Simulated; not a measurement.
# CsCl, HSE06: a self-consistent calculation at fixed positions

Program: an electronic-structure code (development build), plane waves with its own PAW datasets. The cell is a known structure type with other elements put in, at an estimated volume. It was generated, and needn't be a real material.

## Input

Lengths are in Å, energies in eV and positions fractional. Keys for the starting density, mixing and convergence are left out.

```yaml
crystal:
  lattice:
    - [0.0, 3.253497, 3.253497]
    - [3.253497, 0.0, 3.253497]
    - [3.253497, 3.253497, 0.0]
  atoms:
    - { symbol: Cs, position: [0.0, 0.0, 0.0] }
    - { symbol: Cl, position: [0.5, 0.5, 0.5] }
kpoints:
  mp_grid: { grid: [3, 3, 3], shift: [0, 0, 0] }
magnetization:
  spin_polarized: false
scf:
  occupations: { method: fermi_dirac, width: 0.0143 }
hamiltonian:
  pseudopotentials: { kind: paw }
  xc: hse06
basis:
  ecutwfc: 420
```

## Result

The hybrid ran on the mesh above. Its free energy and density were then corrected to a 5×5×5 mesh, by adding the change that a PBE run showed between the two meshes.

- Free energy: -6759.7013 eV per cell, -3379.8507 eV per atom (its zero depends on the PAW datasets)
- Valence electrons: 16
- k-points at the start of the run: 4
- Spin: not polarised

Electrons near each atom are the smooth valence density's integral over a sphere (radii in Å: Cs 1.40, Cl 1.28). The spheres may overlap, only waves up to 11 Å⁻¹ are summed, and the values aren't ionic charges.

| Atom | Electrons |
|---|---|
| Cs 1 | 6.73 |
| Cl 2 | 6.29 |

Long-wave Fourier components of the smooth valence density, as its integral over the cell times exp(-iG·r), in electrons:

| h k l | d, Å | Re | Im |
|---|---|---|---|
| 0 0 1 | 3.757 | -0.31 | 0.00 |
| 0 1 0 | 3.757 | -0.31 | 0.00 |
| 1 0 0 | 3.757 | -0.31 | 0.00 |
| 1 1 1 | 3.757 | -0.31 | 0.00 |
| 0 1 1 | 3.253 | 7.54 | 0.00 |
| 1 0 1 | 3.253 | 7.54 | 0.00 |
| 1 1 0 | 3.253 | 7.54 | 0.00 |
| 1 2 1 | 2.301 | 3.45 | 0.00 |
| 2 1 1 | 2.301 | 3.45 | 0.00 |
| 0 1 -1 | 2.301 | 3.45 | 0.00 |
| 1 0 -1 | 2.301 | 3.45 | 0.00 |
| 1 1 2 | 2.301 | 3.45 | 0.00 |
| 1 -1 0 | 2.301 | 3.45 | 0.00 |
| 0 1 2 | 1.962 | -0.73 | 0.00 |

This state isn't known to be the ground state.
